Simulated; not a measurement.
# SmS2RbAl3Ce3Pd3, revPBE: a self-consistent calculation at fixed positions

Program: an electronic-structure code (development build), plane waves with its own PAW datasets. The cell is a stack of two films. It was generated, and needn't be a real material.

## Input

Lengths are in Å, energies in eV and positions fractional. Keys for the starting density, mixing and convergence are left out.

```yaml
crystal:
  lattice:
    - [7.589422, 0.024356, 0.020635]
    - [-0.548846, -4.152438, -0.024555]
    - [0.028927, 0.05982, 10.673974]
  atoms:
    - { symbol: Sm, position: [0.449538, 0.378673, 0.305896] }
    - { symbol: S, position: [0.666786, 0.894813, 0.218779] }
    - { symbol: S, position: [0.326841, 0.212097, 0.052052] }
    - { symbol: Rb, position: [0.006256, 0.631688, 0.123238] }
    - { symbol: Al, position: [0.459606, 0.548887, 0.736559] }
    - { symbol: Al, position: [0.147981, 0.549129, 0.866855] }
    - { symbol: Al, position: [0.982909, 0.595135, 0.437432] }
    - { symbol: Ce, position: [0.629053, 0.07473, 0.552539] }
    - { symbol: Ce, position: [0.768166, 0.065932, 0.89652] }
    - { symbol: Ce, position: [0.139138, 0.071821, 0.660196] }
    - { symbol: Pd, position: [0.34711, 0.552568, 0.522277] }
    - { symbol: Pd, position: [0.876863, 0.551878, 0.721942] }
    - { symbol: Pd, position: [0.36696, 0.111794, 0.885144] }
kpoints:
  mp_grid: { grid: [3, 4, 2], shift: [0.5, 0.5, 0.5] }
magnetization:
  spin_polarized: false
scf:
  occupations: { method: fermi_dirac, width: 0.0424 }
  lower_state_search: "off"
hamiltonian:
  pseudopotentials: { kind: paw }
  xc: revpbe
basis:
  ecutwfc: 420
```

## Result

- Free energy: -55633.3218 eV per cell, -4279.4863 eV per atom (its zero depends on the PAW datasets)
- Energy extrapolated to zero smearing: -55633.1731 eV per cell
- Valence electrons: 136
- k-points at the start of the run: 12
- Spin: not polarised

Electrons near each atom are the smooth valence density's integral over a sphere (radii in Å: Sm 1.40, S 1.32, Rb 1.40, Al 1.40, Ce 1.40, Pd 1.40). The spheres may overlap, only waves up to 11 Å⁻¹ are summed, and the values aren't ionic charges.

| Atom | Electrons |
|---|---|
| Sm 1 | 13.79 |
| S 2 | 5.26 |
| S 3 | 6.16 |
| Rb 4 | 7.53 |
| Al 5 | 2.25 |
| Al 6 | 2.14 |
| Al 7 | 1.71 |
| Ce 8 | 9.34 |
| Ce 9 | 9.33 |
| Ce 10 | 9.45 |
| Pd 11 | 17.50 |
| Pd 12 | 17.37 |
| Pd 13 | 18.04 |

Long-wave Fourier components of the smooth valence density, as its integral over the cell times exp(-iG·r), in electrons:

| h k l | d, Å | Re | Im |
|---|---|---|---|
| 0 0 1 | 10.673 | -8.48 | 26.8 |
| 1 0 0 | 7.521 | -17.6 | -11.9 |
| 1 0 1 | 6.159 | 6.13 | 18.3 |
| 1 0 -1 | 6.137 | 11.0 | -11.4 |
| 0 0 2 | 5.337 | -3.45 | 0.49 |
| 1 0 2 | 4.360 | -9.58 | -37.1 |
| 1 0 -2 | 4.344 | -17.9 | 3.07 |
| 0 1 0 | 4.151 | -8.59 | -12.4 |
| 0 1 -1 | 3.883 | 18.3 | -15.2 |
| 1 -1 0 | 3.860 | 3.43 | -13.7 |
| 0 1 1 | 3.854 | 23.3 | 0.17 |
| 2 0 0 | 3.760 | -1.64 | 34.0 |
| 1 -1 1 | 3.644 | 6.31 | -29.2 |
| 1 -1 -1 | 3.615 | -16.5 | -7.22 |

This state isn't known to be the ground state.
